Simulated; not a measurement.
# Sb4V2O10, r2SCAN: a self-consistent calculation at fixed positions

Program: an electronic-structure code (development build), plane waves with its own PAW datasets. The cell is strained, with displaced atoms. It was generated, and needn't be a real material.

## Input

Lengths are in Å, energies in eV and positions fractional. Keys for the starting density, mixing and convergence are left out.

```yaml
crystal:
  lattice:
    - [9.02400989, 2.36013082, 0.14353726]
    - [9.05443426, -2.47433329, 0.124746]
    - [0.41446027, -0.02461299, -5.44802146]
  atoms:
    - { symbol: Sb, position: [0.90346939, 0.42020517, 0.83792878] }
    - { symbol: Sb, position: [0.55521534, 0.11497113, 0.66500964] }
    - { symbol: Sb, position: [0.10422425, 0.56607523, 0.16469568] }
    - { symbol: Sb, position: [0.45922296, 0.86479677, 0.36211479] }
    - { symbol: V, position: [0.36762907, 0.63587099, 0.74117143] }
    - { symbol: V, position: [0.61411627, 0.3825246, 0.24914853] }
    - { symbol: O, position: [0.04486322, 0.9449359, 0.73018212] }
    - { symbol: O, position: [0.96808079, 0.04251975, 0.23852498] }
    - { symbol: O, position: [0.53958581, 0.60379967, 0.97805291] }
    - { symbol: O, position: [0.43325493, 0.42895119, 0.5012833] }
    - { symbol: O, position: [0.44780408, 0.40690566, 0.01044751] }
    - { symbol: O, position: [0.59110455, 0.5551583, 0.50252433] }
    - { symbol: O, position: [0.63758682, 0.77542328, 0.63766887] }
    - { symbol: O, position: [0.20808485, 0.38941935, 0.861674] }
    - { symbol: O, position: [0.38248189, 0.20606722, 0.34886861] }
    - { symbol: O, position: [0.79530121, 0.6147213, 0.15034766] }
kpoints:
  mp_grid: { grid: [4, 4, 4], shift: [0.0, 0.5, 0.5] }
magnetization:
  spin_polarized: false
scf:
  occupations: { method: fermi_dirac }
  lower_state_search: "off"
hamiltonian:
  pseudopotentials: { kind: paw }
  xc: r2scan
basis:
  ecutwfc: 500
```

## Result

- Free energy: -37518.1055 eV per cell, -2344.8816 eV per atom (its zero depends on the PAW datasets)
- Energy extrapolated to zero smearing: -37518.0220 eV per cell
- Valence electrons: 146
- k-points at the start of the run: 32
- Spin: not polarised

Electrons near each atom are the smooth valence density's integral over a sphere (radii in Å: Sb 1.40, V 1.40, O 0.95). The spheres may overlap, only waves up to 11 Å⁻¹ are summed, and the values aren't ionic charges.

| Atom | Electrons |
|---|---|
| Sb 1 | 13.05 |
| Sb 2 | 13.19 |
| Sb 3 | 13.25 |
| Sb 4 | 13.53 |
| V 5 | 14.15 |
| V 6 | 13.50 |
| O 7 | 5.83 |
| O 8 | 5.63 |
| O 9 | 5.73 |
| O 10 | 5.77 |
| O 11 | 5.73 |
| O 12 | 5.79 |
| O 13 | 5.86 |
| O 14 | 5.83 |
| O 15 | 5.78 |
| O 16 | 5.77 |

Long-wave Fourier components of the smooth valence density, as its integral over the cell times exp(-iG·r), in electrons:

| h k l | d, Å | Re | Im |
|---|---|---|---|
| 1 1 0 | 9.023 | 5.28 | -0.37 |
| 0 0 1 | 5.453 | -2.34 | 0.93 |
| 1 1 1 | 4.798 | 1.11 | 2.35 |
| 0 1 0 | 4.684 | -32.9 | 1.43 |
| 1 0 0 | 4.655 | -31.8 | 0.01 |
| 1 1 -1 | 4.546 | -1.41 | 1.53 |
| 2 2 0 | 4.511 | 9.29 | -1.13 |
| 1 2 0 | 3.790 | 12.9 | 1.31 |
| 2 1 0 | 3.746 | 9.93 | -2.01 |
| 0 1 1 | 3.595 | -22.3 | -0.88 |
| 2 2 1 | 3.585 | -0.59 | -2.99 |
| 1 0 1 | 3.555 | 26.1 | -1.40 |
| 1 0 -1 | 3.527 | 22.1 | -1.33 |
| 0 1 -1 | 3.512 | -21.2 | -4.00 |

This state isn't known to be the ground state.
